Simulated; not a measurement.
# O, PBE: a self-consistent calculation at fixed positions

Program: an electronic-structure code (development build), plane waves with its own PAW datasets. The system is an isolated atom, molecule or cluster in a periodic box.

## Input

Lengths are in Å, energies in eV and positions fractional. Keys for the starting density, mixing and convergence are left out.

```yaml
crystal:
  lattice:
    - [5.526838, 0.0, 0.0]
    - [0.0, 9.145573, 0.0]
    - [0.0, 0.0, 8.733983]
  atoms:
    - { symbol: O, position: [0.690882, 0.283311, 0.271862] }
kpoints:
  mp_grid: { grid: [1, 1, 1], shift: [0.0, 0.0, 0.0] }
magnetization:
  spin_polarized: false
scf:
  occupations: { method: fermi_dirac }
  lower_state_search: "off"
hamiltonian:
  pseudopotentials: { kind: paw }
  xc: pbe
basis:
  ecutwfc: 420
```

## Result

- Free energy: -560.3303 eV per cell, -560.3303 eV per atom (its zero depends on the PAW datasets)
- Energy extrapolated to zero smearing: -560.1393 eV per cell
- Valence electrons: 6
- k-points at the start of the run: 1
- Spin: not polarised

Electrons near each atom are the smooth valence density's integral over a sphere (radii in Å: O 0.95). The spheres may overlap, only waves up to 11 Å⁻¹ are summed, and the values aren't ionic charges.

| Atom | Electrons |
|---|---|
| O 1 | 5.00 |

Long-wave Fourier components of the smooth valence density, as its integral over the cell times exp(-iG·r), in electrons:

| h k l | d, Å | Re | Im |
|---|---|---|---|
| 0 1 0 | 9.146 | -1.19 | -5.63 |
| 0 0 1 | 8.734 | -0.78 | -5.67 |
| 0 1 1 | 6.316 | -5.16 | 1.87 |
| 0 1 -1 | 6.316 | 5.48 | -0.40 |
| 1 0 0 | 5.527 | -1.94 | 4.99 |
| 1 1 0 | 4.730 | 5.08 | 0.83 |
| 1 -1 0 | 4.730 | -4.30 | -2.82 |
| 1 0 1 | 4.670 | 4.99 | 1.19 |
| 1 0 -1 | 4.670 | -4.48 | -2.50 |
| 0 2 0 | 4.573 | -4.65 | 2.07 |
| 0 0 2 | 4.367 | -4.82 | 1.36 |
| 1 1 1 | 4.159 | 0.12 | -4.93 |
| 1 1 -1 | 4.159 | -1.45 | 4.71 |
| 1 -1 1 | 4.159 | -2.11 | 4.45 |

This state isn't known to be the ground state.
